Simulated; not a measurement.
# Mg2Si2C6, a composed functional: a self-consistent calculation at fixed positions

Program: an electronic-structure code (development build), plane waves with its own PAW datasets. The cell is a known structure type with other elements put in, at an estimated volume. It was generated, and needn't be a real material.

## Input

Lengths are in Å, energies in eV and positions fractional. Keys for the starting density, mixing and convergence are left out.

```yaml
crystal:
  lattice:
    - [2.314813, 4.00937, 0.0]
    - [-2.314813, 4.00937, 0.0]
    - [-2.314813, 1.336453, 4.424695]
  atoms:
    - { symbol: Mg, position: [0.36029, 0.27942, 0.08087] }
    - { symbol: Mg, position: [0.63971, 0.72058, 0.91913] }
    - { symbol: Si, position: [0.15773, 0.68454, 0.47319] }
    - { symbol: Si, position: [0.84227, 0.31546, 0.52681] }
    - { symbol: C, position: [0.56256, 0.23448, 0.71868] }
    - { symbol: C, position: [0.20296, 0.84388, 0.71868] }
    - { symbol: C, position: [0.95316, 0.48428, 0.71868] }
    - { symbol: C, position: [0.43744, 0.76552, 0.28132] }
    - { symbol: C, position: [0.79704, 0.15612, 0.28132] }
    - { symbol: C, position: [0.04684, 0.51572, 0.28132] }
kpoints:
  mp_grid: { grid: [5, 5, 4], shift: [0.0, 0.0, 0.0] }
magnetization:
  spin_polarized: false
scf:
  occupations: { method: fermi_dirac }
  lower_state_search: "off"
hamiltonian:
  pseudopotentials: { kind: paw }
  xc: { exchange: { slater: 0.64, rpbe: 0.36 }, correlation: pbe }
basis:
  ecutwfc: 420
```

## Result

- Free energy: -6461.2164 eV per cell, -646.1216 eV per atom (its zero depends on the PAW datasets)
- Energy extrapolated to zero smearing: -6461.1298 eV per cell
- Valence electrons: 52
- k-points at the start of the run: 51
- Spin: not polarised

Electrons near each atom are the smooth valence density's integral over a sphere (radii in Å: Mg 1.40, Si 1.40, C 1.06). The spheres may overlap, only waves up to 11 Å⁻¹ are summed, and the values aren't ionic charges.

| Atom | Electrons |
|---|---|
| Mg 1 | 10.48 |
| Mg 2 | 10.48 |
| Si 3 | 6.85 |
| Si 4 | 6.85 |
| C 5 | 4.00 |
| C 6 | 4.00 |
| C 7 | 4.00 |
| C 8 | 4.00 |
| C 9 | 4.00 |
| C 10 | 4.00 |

Long-wave Fourier components of the smooth valence density, as its integral over the cell times exp(-iG·r), in electrons:

| h k l | d, Å | Re | Im |
|---|---|---|---|
| 0 0 1 | 4.425 | 6.42 | 0.00 |
| 0 1 1 | 3.838 | -6.18 | 0.00 |
| 1 0 0 | 3.838 | -6.18 | 0.00 |
| 1 1 0 | 3.838 | -6.18 | 0.00 |
| 0 1 0 | 3.432 | -5.79 | 0.00 |
| 1 0 -1 | 3.432 | -5.79 | 0.00 |
| 1 1 1 | 3.432 | -5.79 | 0.00 |
| 0 1 2 | 2.556 | -12.4 | 0.00 |
| 1 0 1 | 2.556 | -12.4 | 0.00 |
| 1 1 -1 | 2.556 | -12.4 | 0.00 |
| 1 2 1 | 2.315 | 8.76 | 0.00 |
| 1 -1 -1 | 2.315 | 8.76 | 0.00 |
| 2 1 0 | 2.315 | 8.76 | 0.00 |
| 0 1 -1 | 2.213 | 3.41 | 0.00 |

This state isn't known to be the ground state.
